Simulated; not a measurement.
# Au3In3La3, r2SCAN: a self-consistent calculation at fixed positions

Program: an electronic-structure code (development build), plane waves with its own PAW datasets. The cell matches entry 1510189 of the Crystallography Open Database, at 0.979 times its volume per atom.

## Input

Lengths are in Å, energies in eV and positions fractional. Keys for the starting density, mixing and convergence are left out.

```yaml
crystal:
  lattice:
    - [7.67234472, 0.0, 0.0]
    - [-3.83617236, 6.64444713, 0.0]
    - [0.0, 0.0, 4.28447877]
  atoms:
    - { symbol: Au, position: [0.0, 0.0, 0.5] }
    - { symbol: In, position: [0.245, 0.0, 0.0] }
    - { symbol: In, position: [0.755, 0.755, 0.0] }
    - { symbol: In, position: [0.0, 0.245, 0.0] }
    - { symbol: Au, position: [0.3333, 0.6667, 0.0] }
    - { symbol: Au, position: [0.6667, 0.3333, 0.0] }
    - { symbol: La, position: [0.585, 0.0, 0.5] }
    - { symbol: La, position: [0.415, 0.415, 0.5] }
    - { symbol: La, position: [0.0, 0.585, 0.5] }
kpoints:
  mp_grid: { grid: [3, 3, 4], shift: [0.0, 0.0, 0.0] }
magnetization:
  spin_polarized: false
scf:
  occupations: { method: gaussian, width: 0.0312 }
hamiltonian:
  pseudopotentials: { kind: paw }
  xc: r2scan
basis:
  ecutwfc: 500
```

## Result

- Free energy: -75127.5837 eV per cell, -8347.5093 eV per atom (its zero depends on the PAW datasets)
- Energy extrapolated to zero smearing: -75127.5806 eV per cell
- Valence electrons: 129
- k-points at the start of the run: 12
- Spin: not polarised

Electrons near each atom are the smooth valence density's integral over a sphere (radii in Å: Au 1.40, In 1.40, La 1.40). The spheres may overlap, only waves up to 11 Å⁻¹ are summed, and the values aren't ionic charges.

| Atom | Electrons |
|---|---|
| Au 1 | 18.00 |
| In 2 | 11.56 |
| In 3 | 11.56 |
| In 4 | 11.56 |
| Au 5 | 17.99 |
| Au 6 | 17.99 |
| La 7 | 8.21 |
| La 8 | 8.21 |
| La 9 | 8.21 |

Long-wave Fourier components of the smooth valence density, as its integral over the cell times exp(-iG·r), in electrons:

| h k l | d, Å | Re | Im |
|---|---|---|---|
| 0 1 0 | 6.644 | 5.92 | 0.00 |
| 1 0 0 | 6.644 | 5.92 | 0.00 |
| 1 -1 0 | 6.644 | 5.90 | 0.00 |
| 0 0 1 | 4.285 | 25.0 | 0.00 |
| 1 1 0 | 3.836 | 26.5 | -6.98 |
| 1 -2 0 | 3.836 | 26.5 | -6.98 |
| 2 -1 0 | 3.836 | 26.5 | 6.98 |
| 0 1 1 | 3.601 | -14.0 | 0.00 |
| 0 1 -1 | 3.601 | -14.0 | 0.00 |
| 1 0 1 | 3.601 | -14.0 | 0.00 |
| 1 0 -1 | 3.601 | -14.0 | 0.00 |
| 1 -1 1 | 3.601 | -14.0 | 0.00 |
| 1 -1 -1 | 3.601 | -14.0 | 0.00 |
| 0 2 0 | 3.322 | 0.84 | 0.00 |

This state isn't known to be the ground state.
